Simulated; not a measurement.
# K4P3Na2In2, a composed functional: a self-consistent calculation at fixed positions

Program: an electronic-structure code (development build), plane waves with its own PAW datasets. The cell is a crystal's, with a point defect. It was generated, and needn't be a real material.

## Input

Lengths are in Å, energies in eV and positions fractional. Keys for the starting density, mixing and convergence are left out.

```yaml
crystal:
  lattice:
    - [-0.181975, 0.042359, 6.693136]
    - [6.56017, -0.099481, -0.182568]
    - [3.259635, 7.545214, -3.390247]
  atoms:
    - { symbol: K, position: [0.840615, 0.414073, 0.636031] }
    - { symbol: K, position: [0.191098, 0.594674, 0.368152] }
    - { symbol: K, position: [0.709434, 0.061607, 0.341851] }
    - { symbol: K, position: [0.320992, 0.927889, 0.619928] }
    - { symbol: P, position: [0.518763, 0.571132, 0.185608] }
    - { symbol: P, position: [0.900839, 0.886453, 0.806095] }
    - { symbol: P, position: [0.142974, 0.180639, 0.173932] }
    - { symbol: Na, position: [0.198366, 0.031206, 0.009108] }
    - { symbol: Na, position: [0.743916, 0.99189, 0.995905] }
    - { symbol: In, position: [0.753114, 0.446773, 0.013989] }
    - { symbol: In, position: [0.257599, 0.489113, 0.97799] }
kpoints:
  mp_grid: { grid: [3, 3, 3], shift: [0.0, 0.0, 0.0] }
magnetization:
  spin_polarized: false
scf:
  occupations: { method: fermi_dirac }
  lower_state_search: "off"
hamiltonian:
  pseudopotentials: { kind: paw }
  xc: { exchange: r2scan, correlation: pbe }
total_charge: -2
basis:
  ecutwfc: 500
```

## Result

- Free energy: -22637.6597 eV per cell, -2057.9691 eV per atom (its zero depends on the PAW datasets)
- Energy extrapolated to zero smearing: -22637.6094 eV per cell
- Valence electrons: 97
- k-points at the start of the run: 14
- Spin: not polarised

Electrons near each atom are the smooth valence density's integral over a sphere (radii in Å: K 1.40, P 1.39, Na 1.40, In 1.40). The spheres may overlap, only waves up to 11 Å⁻¹ are summed, and the values aren't ionic charges.

| Atom | Electrons |
|---|---|
| K 1 | 7.89 |
| K 2 | 7.87 |
| K 3 | 7.89 |
| K 4 | 7.86 |
| P 5 | 4.68 |
| P 6 | 4.39 |
| P 7 | 4.67 |
| Na 8 | 8.75 |
| Na 9 | 8.40 |
| In 10 | 11.45 |
| In 11 | 11.80 |

Long-wave Fourier components of the smooth valence density, as its integral over the cell times exp(-iG·r), in electrons:

| h k l | d, Å | Re | Im |
|---|---|---|---|
| 0 0 1 | 7.613 | 24.9 | -4.43 |
| 1 0 0 | 6.147 | 5.42 | -0.08 |
| 1 0 -1 | 6.096 | 3.68 | -3.30 |
| 0 1 0 | 6.082 | -3.40 | -4.20 |
| 0 1 1 | 5.955 | -8.38 | -4.40 |
| 1 -1 -1 | 4.812 | 7.90 | 5.02 |
| 1 1 0 | 4.556 | 7.69 | -1.17 |
| 1 -1 0 | 4.123 | -8.58 | 4.92 |
| 0 1 -1 | 4.070 | -1.17 | -7.19 |
| 1 0 1 | 4.065 | 0.22 | 5.09 |
| 1 0 -2 | 4.021 | 0.54 | -4.24 |
| 1 -1 -2 | 4.014 | 16.3 | -1.72 |
| 0 1 2 | 3.956 | -8.83 | -3.70 |
| 1 1 -1 | 3.931 | -6.33 | 3.35 |

This state isn't known to be the ground state.
